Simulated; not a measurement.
# Ta4Te8Ni4, r2SCAN: a self-consistent calculation at fixed positions

Program: an electronic-structure code (development build), plane waves with its own PAW datasets. The cell is a known structure type with other elements put in, then strained and with its atoms displaced. It was generated, and needn't be a real material.

## Input

Lengths are in Å, energies in eV and positions fractional. Keys for the starting density, mixing and convergence are left out.

```yaml
crystal:
  lattice:
    - [8.616238, -0.214609, 0.016602]
    - [-0.164922, 6.330811, -0.013102]
    - [-3.698737, 0.077929, 7.206849]
  atoms:
    - { symbol: Ta, position: [0.487748, 0.47539, 0.19593] }
    - { symbol: Ta, position: [0.522263, 0.998958, 0.300714] }
    - { symbol: Ta, position: [0.50471, 0.492525, 0.80335] }
    - { symbol: Ta, position: [0.50635, 0.032548, 0.726617] }
    - { symbol: Te, position: [0.177313, 0.7457, 0.102486] }
    - { symbol: Te, position: [0.812606, 0.267903, 0.396485] }
    - { symbol: Te, position: [0.81425, 0.232489, 0.90728] }
    - { symbol: Te, position: [0.18986, 0.750898, 0.6021] }
    - { symbol: Te, position: [0.734689, 0.76031, 0.624502] }
    - { symbol: Te, position: [0.265747, 0.253211, 0.843451] }
    - { symbol: Te, position: [0.259477, 0.276802, 0.366722] }
    - { symbol: Te, position: [0.725179, 0.745591, 0.152762] }
    - { symbol: Ni, position: [0.402873, 0.645624, 0.45696] }
    - { symbol: Ni, position: [0.592282, 0.148405, 0.071141] }
    - { symbol: Ni, position: [0.602514, 0.331035, 0.559213] }
    - { symbol: Ni, position: [0.410089, 0.856063, 0.949691] }
kpoints:
  mp_grid: { grid: [3, 3, 3], shift: [0.0, 0.5, 0.0] }
magnetization:
  spin_polarized: false
scf:
  occupations: { method: fermi_dirac }
  lower_state_search: "off"
hamiltonian:
  pseudopotentials: { kind: paw }
  xc: r2scan
basis:
  ecutwfc: 500
```

## Result

- Free energy: -119121.0666 eV per cell, -7445.0667 eV per atom (its zero depends on the PAW datasets)
- Energy extrapolated to zero smearing: -119120.9326 eV per cell
- Valence electrons: 252
- k-points at the start of the run: 14
- Spin: not polarised

Electrons near each atom are the smooth valence density's integral over a sphere (radii in Å: Ta 1.40, Te 1.40, Ni 1.38). The spheres may overlap, only waves up to 11 Å⁻¹ are summed, and the values aren't ionic charges.

| Atom | Electrons |
|---|---|
| Ta 1 | 11.02 |
| Ta 2 | 11.07 |
| Ta 3 | 11.07 |
| Ta 4 | 11.15 |
| Te 5 | 14.05 |
| Te 6 | 14.19 |
| Te 7 | 14.17 |
| Te 8 | 14.11 |
| Te 9 | 14.09 |
| Te 10 | 14.17 |
| Te 11 | 14.10 |
| Te 12 | 14.16 |
| Ni 13 | 17.81 |
| Ni 14 | 18.12 |
| Ni 15 | 17.81 |
| Ni 16 | 17.91 |

Long-wave Fourier components of the smooth valence density, as its integral over the cell times exp(-iG·r), in electrons:

| h k l | d, Å | Re | Im |
|---|---|---|---|
| 1 0 0 | 7.667 | -85.3 | 2.27 |
| 0 0 1 | 7.214 | -1.47 | -1.13 |
| 1 0 -1 | 7.109 | -6.26 | 0.08 |
| 0 1 0 | 6.325 | -0.56 | -5.62 |
| 1 -1 0 | 4.996 | -27.8 | 1.94 |
| 1 -1 -1 | 4.822 | -27.2 | -2.61 |
| 1 1 0 | 4.770 | 23.7 | 10.2 |
| 0 1 -1 | 4.765 | 24.2 | -2.96 |
| 0 1 1 | 4.747 | 28.3 | 2.75 |
| 1 1 -1 | 4.634 | -23.4 | -2.83 |
| 1 0 1 | 4.357 | 1.92 | -1.03 |
| 2 0 -1 | 4.288 | 12.7 | 0.73 |
| 1 0 -2 | 4.049 | -27.6 | -2.36 |
| 2 0 0 | 3.833 | -20.1 | -5.33 |

This state isn't known to be the ground state.
